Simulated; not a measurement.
# Sc3NBr3, a composed functional: a self-consistent calculation at fixed positions

Program: an electronic-structure code (development build), plane waves with its own PAW datasets. The cell is a known structure type with other elements put in, at an estimated volume. It was generated, and needn't be a real material.

## Input

Lengths are in Å, energies in eV and positions fractional. Keys for the starting density, mixing and convergence are left out.

```yaml
crystal:
  lattice:
    - [5.188074, 0.0, 0.0]
    - [0.0, 5.188074, 0.0]
    - [0.0, 0.0, 5.188074]
  atoms:
    - { symbol: Sc, position: [0.0, 0.5, 0.5] }
    - { symbol: Sc, position: [0.5, 0.0, 0.5] }
    - { symbol: Sc, position: [0.5, 0.5, 0.0] }
    - { symbol: "N", position: [0.5, 0.5, 0.5] }
    - { symbol: Br, position: [0.5, 0.0, 0.0] }
    - { symbol: Br, position: [0.0, 0.5, 0.0] }
    - { symbol: Br, position: [0.0, 0.0, 0.5] }
kpoints:
  mp_grid: { grid: [2, 2, 2], shift: [0, 0, 0] }
magnetization:
  spin_polarized: false
scf:
  occupations: { method: fermi_dirac, width: 0.0122 }
hamiltonian:
  pseudopotentials: { kind: paw }
  xc: { preset: r2scan0, exx: 0.123 }
basis:
  ecutwfc: 500
```

## Result

The hybrid ran on the mesh above. Its free energy and density were then corrected to a 4×4×4 mesh, by adding the change that an r2SCAN run showed between the two meshes.

- Free energy: -15190.8112 eV per cell, -2170.1159 eV per atom (its zero depends on the PAW datasets)
- Valence electrons: 59
- k-points at the start of the run: 4
- Spin: not polarised

Electrons near each atom are the smooth valence density's integral over a sphere (radii in Å: Sc 1.40, N 1.02, Br 1.40). The spheres may overlap, only waves up to 11 Å⁻¹ are summed, and the values aren't ionic charges.

| Atom | Electrons |
|---|---|
| Sc 1 | 9.60 |
| Sc 2 | 9.60 |
| Sc 3 | 9.60 |
| N 4 | 4.59 |
| Br 5 | 6.35 |
| Br 6 | 6.35 |
| Br 7 | 6.35 |

Long-wave Fourier components of the smooth valence density, as its integral over the cell times exp(-iG·r), in electrons:

| h k l | d, Å | Re | Im |
|---|---|---|---|
| 0 0 1 | 5.188 | -8.18 | 0.00 |
| 0 1 0 | 5.188 | -8.18 | 0.00 |
| 1 0 0 | 5.188 | -8.18 | 0.00 |
| 0 1 1 | 3.668 | -7.07 | 0.00 |
| 0 1 -1 | 3.668 | -7.07 | 0.00 |
| 1 0 1 | 3.668 | -7.07 | 0.00 |
| 1 0 -1 | 3.668 | -7.07 | 0.00 |
| 1 1 0 | 3.668 | -7.07 | 0.00 |
| 1 -1 0 | 3.668 | -7.07 | 0.00 |
| 1 1 1 | 2.995 | 6.88 | 0.00 |
| 1 1 -1 | 2.995 | 6.88 | 0.00 |
| 1 -1 1 | 2.995 | 6.88 | 0.00 |
| 1 -1 -1 | 2.995 | 6.88 | 0.00 |
| 0 0 2 | 2.594 | 25.8 | 0.00 |

This state isn't known to be the ground state.
